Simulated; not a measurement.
# BiKO6Li6, a composed functional: a self-consistent calculation at fixed positions

Program: an electronic-structure code (development build), plane waves with its own PAW datasets. The cell is strained, with displaced atoms. It was generated, and needn't be a real material. It carries a charge of -1 e.

## Input

Lengths are in Å, energies in eV and positions fractional. Keys for the starting density, mixing and convergence are left out.

```yaml
crystal:
  lattice:
    - [4.277858, 2.30274, 2.693454]
    - [-4.190068, 2.480822, 2.363565]
    - [0.198118, -4.692825, 2.437841]
  atoms:
    - { symbol: Bi, position: [0.999473, 0.008011, 0.999027] }
    - { symbol: K, position: [0.501521, 0.495785, 0.505249] }
    - { symbol: O, position: [0.276416, 0.911058, 0.275056] }
    - { symbol: O, position: [0.273835, 0.274391, 0.915547] }
    - { symbol: O, position: [0.917875, 0.280303, 0.28108] }
    - { symbol: O, position: [0.715153, 0.085093, 0.722538] }
    - { symbol: O, position: [0.089439, 0.722913, 0.73312] }
    - { symbol: O, position: [0.722785, 0.726041, 0.091197] }
    - { symbol: Li, position: [0.654467, 0.359539, 0.003655] }
    - { symbol: Li, position: [0.004058, 0.654015, 0.346924] }
    - { symbol: Li, position: [0.345984, 0.004541, 0.659375] }
    - { symbol: Li, position: [0.346109, 0.653931, 0.002621] }
    - { symbol: Li, position: [0.006294, 0.339231, 0.659739] }
    - { symbol: Li, position: [0.643978, 0.98755, 0.337524] }
kpoints:
  mp_grid: { grid: [4, 4, 4], shift: [0.0, 0.5, 0.0] }
magnetization:
  spin_polarized: false
scf:
  occupations: { method: fermi_dirac }
  lower_state_search: "off"
hamiltonian:
  pseudopotentials: { kind: paw }
  xc: { exchange: rpw86, correlation: lyp }
total_charge: -1
basis:
  ecutwfc: 420
```

## Result

- Free energy: -18705.0658 eV per cell, -1336.0761 eV per atom (its zero depends on the PAW datasets)
- Energy extrapolated to zero smearing: -18705.0181 eV per cell
- Valence electrons: 79
- k-points at the start of the run: 32
- Spin: not polarised

Electrons near each atom are the smooth valence density's integral over a sphere (radii in Å: Bi 1.40, K 1.40, O 0.95, Li 1.40). The spheres may overlap, only waves up to 11 Å⁻¹ are summed, and the values aren't ionic charges.

| Atom | Electrons |
|---|---|
| Bi 1 | 13.41 |
| K 2 | 7.90 |
| O 3 | 5.74 |
| O 4 | 5.79 |
| O 5 | 5.80 |
| O 6 | 5.73 |
| O 7 | 5.79 |
| O 8 | 5.77 |
| Li 9 | 3.75 |
| Li 10 | 3.71 |
| Li 11 | 3.94 |
| Li 12 | 3.83 |
| Li 13 | 3.71 |
| Li 14 | 3.97 |

Long-wave Fourier components of the smooth valence density, as the integral over the cell of the density times exp(-iG·r), in electrons:

| h k l | d, Å | Re | Im |
|---|---|---|---|
| 1 0 0 | 5.371 | 9.52 | -0.43 |
| 0 1 0 | 5.122 | 9.65 | -0.40 |
| 0 0 1 | 5.071 | 10.0 | 0.09 |
| 1 -1 0 | 4.221 | 6.76 | 0.49 |
| 0 1 -1 | 4.199 | 6.34 | -0.03 |
| 1 0 -1 | 4.043 | 6.64 | -0.09 |
| 1 0 1 | 3.411 | 12.1 | -0.42 |
| 1 -1 1 | 3.388 | 15.2 | 0.38 |
| 1 1 0 | 3.343 | 10.9 | -0.68 |
| 1 1 -1 | 3.233 | 14.9 | -0.72 |
| 0 1 1 | 3.206 | 11.6 | 0.17 |
| 1 -1 -1 | 3.118 | 13.9 | 0.35 |
| 2 0 0 | 2.685 | 0.67 | -1.10 |
| 2 -1 0 | 2.640 | -11.8 | 0.91 |

This state isn't known to be the ground state.
